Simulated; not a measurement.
# Os3Be3Ga9, PBE: a self-consistent calculation at fixed positions

Program: an electronic-structure code (development build), plane waves with its own PAW datasets. The cell is a known structure type with other elements put in, at an estimated volume. It was generated, and needn't be a real material.

## Input

Lengths are in Å, energies in eV and positions fractional. Keys for the starting density, mixing and convergence are left out.

```yaml
crystal:
  lattice:
    - [5.967772, 0.0, 0.0]
    - [0.0, 5.967772, 0.0]
    - [0.0, 0.0, 5.967772]
  atoms:
    - { symbol: Os, position: [0.0, 0.5, 0.5] }
    - { symbol: Os, position: [0.5, 0.0, 0.5] }
    - { symbol: Os, position: [0.5, 0.5, 0.0] }
    - { symbol: Be, position: [0.5, 0.0, 0.0] }
    - { symbol: Be, position: [0.0, 0.5, 0.0] }
    - { symbol: Be, position: [0.0, 0.0, 0.5] }
    - { symbol: Ga, position: [0.0, 0.0, 0.0] }
    - { symbol: Ga, position: [0.29015, 0.29015, 0.29015] }
    - { symbol: Ga, position: [0.70985, 0.29015, 0.29015] }
    - { symbol: Ga, position: [0.70985, 0.70985, 0.29015] }
    - { symbol: Ga, position: [0.29015, 0.70985, 0.29015] }
    - { symbol: Ga, position: [0.29015, 0.70985, 0.70985] }
    - { symbol: Ga, position: [0.70985, 0.70985, 0.70985] }
    - { symbol: Ga, position: [0.70985, 0.29015, 0.70985] }
    - { symbol: Ga, position: [0.29015, 0.29015, 0.70985] }
kpoints:
  mp_grid: { grid: [3, 3, 3], shift: [0.0, 0.0, 0.0] }
magnetization:
  spin_polarized: false
scf:
  occupations: { method: tetrahedron }
  lower_state_search: "off"
hamiltonian:
  pseudopotentials: { kind: paw }
  xc: pbe
basis:
  ecutwfc: 420
```

## Result

- Free energy: -68472.9980 eV per cell, -4564.8665 eV per atom (its zero depends on the PAW datasets)
- Valence electrons: 171
- k-points at the start of the run: 4
- Spin: not polarised

Electrons near each atom are the smooth valence density's integral over a sphere (radii in Å: Os 1.40, Be 1.31, Ga 1.40). The spheres may overlap, only waves up to 11 Å⁻¹ are summed, and the values aren't ionic charges.

| Atom | Electrons |
|---|---|
| Os 1 | 15.35 |
| Os 2 | 15.35 |
| Os 3 | 15.35 |
| Be 4 | 1.45 |
| Be 5 | 1.45 |
| Be 6 | 1.45 |
| Ga 7 | 11.98 |
| Ga 8 | 12.64 |
| Ga 9 | 12.64 |
| Ga 10 | 12.64 |
| Ga 11 | 12.64 |
| Ga 12 | 12.64 |
| Ga 13 | 12.64 |
| Ga 14 | 12.64 |
| Ga 15 | 12.64 |

Long-wave Fourier components of the smooth valence density, as its integral over the cell times exp(-iG·r), in electrons:

| h k l | d, Å | Re | Im |
|---|---|---|---|
| 0 0 1 | 5.968 | -24.0 | 0.00 |
| 0 1 0 | 5.968 | -24.0 | 0.00 |
| 1 0 0 | 5.968 | -24.0 | 0.00 |
| 0 1 1 | 4.220 | 2.87 | 0.00 |
| 0 1 -1 | 4.220 | 2.87 | 0.00 |
| 1 0 1 | 4.220 | 2.87 | 0.00 |
| 1 0 -1 | 4.220 | 2.87 | 0.00 |
| 1 1 0 | 4.220 | 2.87 | 0.00 |
| 1 -1 0 | 4.220 | 2.87 | 0.00 |
| 1 1 1 | 3.446 | 37.8 | 0.00 |
| 1 1 -1 | 3.446 | 37.8 | 0.00 |
| 1 -1 1 | 3.446 | 37.8 | 0.00 |
| 1 -1 -1 | 3.446 | 37.8 | 0.00 |
| 0 0 2 | 2.984 | -25.6 | 0.00 |

This state isn't known to be the ground state.
